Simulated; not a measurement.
# BaAl2Ge2H2, PBE: a self-consistent calculation at fixed positions

Program: an electronic-structure code (development build), plane waves with its own PAW datasets. The cell is a crystal's, with a point defect. It was generated, and needn't be a real material.

## Input

Lengths are in Å, energies in eV and positions fractional. Keys for the starting density, mixing and convergence are left out.

```yaml
crystal:
  lattice:
    - [6.602291, 3.801455, -0.004335]
    - [-2.213502, 3.823518, 0.006207]
    - [-0.006328, 0.00495, 5.33306]
  atoms:
    - { symbol: Ba, position: [0.016937, 0.979259, 0.00022] }
    - { symbol: Al, position: [0.33625, 0.019229, 0.514633] }
    - { symbol: Al, position: [0.838826, 0.522349, 0.568604] }
    - { symbol: Ge, position: [0.188208, 0.510081, 0.436823] }
    - { symbol: Ge, position: [0.660852, 0.994063, 0.443236] }
    - { symbol: H, position: [0.340169, 0.978398, 0.892993] }
    - { symbol: H, position: [0.840311, 0.50988, 0.878856] }
kpoints:
  mp_grid: { grid: [3, 4, 4], shift: [0.5, 0.5, 0.5] }
magnetization:
  spin_polarized: false
scf:
  occupations: { method: fermi_dirac, width: 0.116 }
  lower_state_search: "off"
hamiltonian:
  pseudopotentials: { kind: paw }
  xc: pbe
basis:
  ecutwfc: 420
```

## Result

- Free energy: -15645.8431 eV per cell, -2235.1204 eV per atom (its zero depends on the PAW datasets)
- Energy extrapolated to zero smearing: -15645.7289 eV per cell
- Valence electrons: 46
- k-points at the start of the run: 24
- Spin: not polarised

Electrons near each atom are the smooth valence density's integral over a sphere (radii in Å: Ba 1.40, Al 1.40, Ge 1.40, H 0.66). The spheres may overlap, only waves up to 11 Å⁻¹ are summed, and the values aren't ionic charges.

| Atom | Electrons |
|---|---|
| Ba 1 | 7.37 |
| Al 2 | 2.05 |
| Al 3 | 2.06 |
| Ge 4 | 12.90 |
| Ge 5 | 12.77 |
| H 6 | 0.58 |
| H 7 | 0.68 |

Long-wave Fourier components of the smooth valence density, as its integral over the cell times exp(-iG·r), in electrons:

| h k l | d, Å | Re | Im |
|---|---|---|---|
| 1 0 0 | 7.619 | 6.10 | -1.97 |
| 0 0 1 | 5.333 | -18.0 | -6.89 |
| 0 1 0 | 4.418 | 5.54 | 2.12 |
| 1 0 -1 | 4.371 | 8.40 | -0.57 |
| 1 0 1 | 4.367 | 6.13 | 0.80 |
| 1 -1 0 | 3.826 | -7.22 | 14.9 |
| 1 1 0 | 3.818 | -6.84 | 16.4 |
| 2 0 0 | 3.809 | -9.35 | -15.1 |
| 0 1 1 | 3.407 | 4.20 | -0.21 |
| 0 1 -1 | 3.397 | 3.71 | -0.42 |
| 1 -1 -1 | 3.113 | 4.45 | -19.7 |
| 1 1 1 | 3.107 | 19.4 | -13.9 |
| 1 -1 1 | 3.104 | 19.4 | -14.3 |
| 1 1 -1 | 3.102 | 4.32 | -18.7 |

This state isn't known to be the ground state.
